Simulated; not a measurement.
# Fe2O6Ba2, PBEsol +U: a self-consistent calculation at fixed positions

Program: an electronic-structure code (development build), plane waves with its own PAW datasets. The cell matches entry 4124844 of the Crystallography Open Database, at 0.983 times its volume per atom.

## Input

Lengths are in Å, energies in eV and positions fractional. Keys for the starting density, mixing and convergence are left out.

```yaml
crystal:
  lattice:
    - [7.99280651, 0.0, 0.0]
    - [0.0, 3.99640325, 0.0]
    - [0.0, 0.0, 3.99640325]
  atoms:
    - { symbol: Fe, position: [0.25, 0.5, 0.5] }
    - { symbol: Fe, position: [0.75, 0.5, 0.5] }
    - { symbol: O, position: [0.25, 0.5, 0.0] }
    - { symbol: O, position: [0.75, 0.5, 0.0] }
    - { symbol: O, position: [0.0, 0.5, 0.5] }
    - { symbol: O, position: [0.5, 0.5, 0.5] }
    - { symbol: O, position: [0.25, 0.0, 0.5] }
    - { symbol: O, position: [0.75, 0.0, 0.5] }
    - { symbol: Ba, position: [0.0, 0.0, 0.0] }
    - { symbol: Ba, position: [0.5, 0.0, 0.0] }
kpoints:
  mp_grid: { grid: [3, 5, 5], shift: [0.0, 0.5, 0.5] }
magnetization:
  spin_polarized: true
scf:
  occupations: { method: cold, width: 0.0708 }
hamiltonian:
  pseudopotentials: { kind: paw }
  xc: pbesol
  hubbard:
    projectors: all-electron-ortho-atomic
    sites: [{ species: Fe, l: d, u_eff: 6.36 }]
basis:
  ecutwfc: 420
```

## Result

- Free energy: -23985.5085 eV per cell, -2398.5509 eV per atom (its zero depends on the PAW datasets)
- Energy extrapolated to zero smearing: -23985.5102 eV per cell
- Valence electrons: 88
- k-points at the start of the run: 38 (the crystal's symmetry wasn't imposed)
- Spin: collinear
- Total spin moment of the cell: about 8.4 μB

Electrons near each atom are the smooth valence density's integral over a sphere (radii in Å: Fe 1.40, O 0.95, Ba 1.40). The spheres may overlap, only waves up to 11 Å⁻¹ are summed, and the values aren't ionic charges. The spin moments are the program's own, from other spheres that don't overlap.

| Atom | Electrons | Spin moment, μB |
|---|---|---|
| Fe 1 | 15.85 | 3.77 |
| Fe 2 | 15.85 | 3.77 |
| O 3 | 5.62 | 0.01 |
| O 4 | 5.62 | 0.01 |
| O 5 | 5.62 | 0.01 |
| O 6 | 5.62 | 0.01 |
| O 7 | 5.62 | 0.01 |
| O 8 | 5.62 | 0.01 |
| Ba 9 | 7.44 | 0.01 |
| Ba 10 | 7.44 | 0.01 |

Long-wave Fourier components of the smooth valence density, as its integral over the cell times exp(-iG·r), in electrons:

| h k l | d, Å | Re | Im |
|---|---|---|---|
| 2 0 0 | 3.996 | -25.0 | 0.00 |
| 0 0 1 | 3.996 | -25.0 | 0.00 |
| 0 1 0 | 3.996 | -25.0 | 0.00 |
| 2 0 1 | 2.826 | 18.9 | 0.00 |
| 2 0 -1 | 2.826 | 18.9 | 0.00 |
| 2 1 0 | 2.826 | 18.9 | 0.00 |
| 2 -1 0 | 2.826 | 18.9 | 0.00 |
| 0 1 1 | 2.826 | 18.9 | 0.00 |
| 0 1 -1 | 2.826 | 18.9 | 0.00 |
| 2 1 1 | 2.307 | 6.32 | 0.00 |
| 2 1 -1 | 2.307 | 6.32 | 0.00 |
| 2 -1 1 | 2.307 | 6.32 | 0.00 |
| 2 -1 -1 | 2.307 | 6.32 | 0.00 |
| 4 0 0 | 1.998 | 36.3 | 0.00 |

This state isn't known to be the ground state.
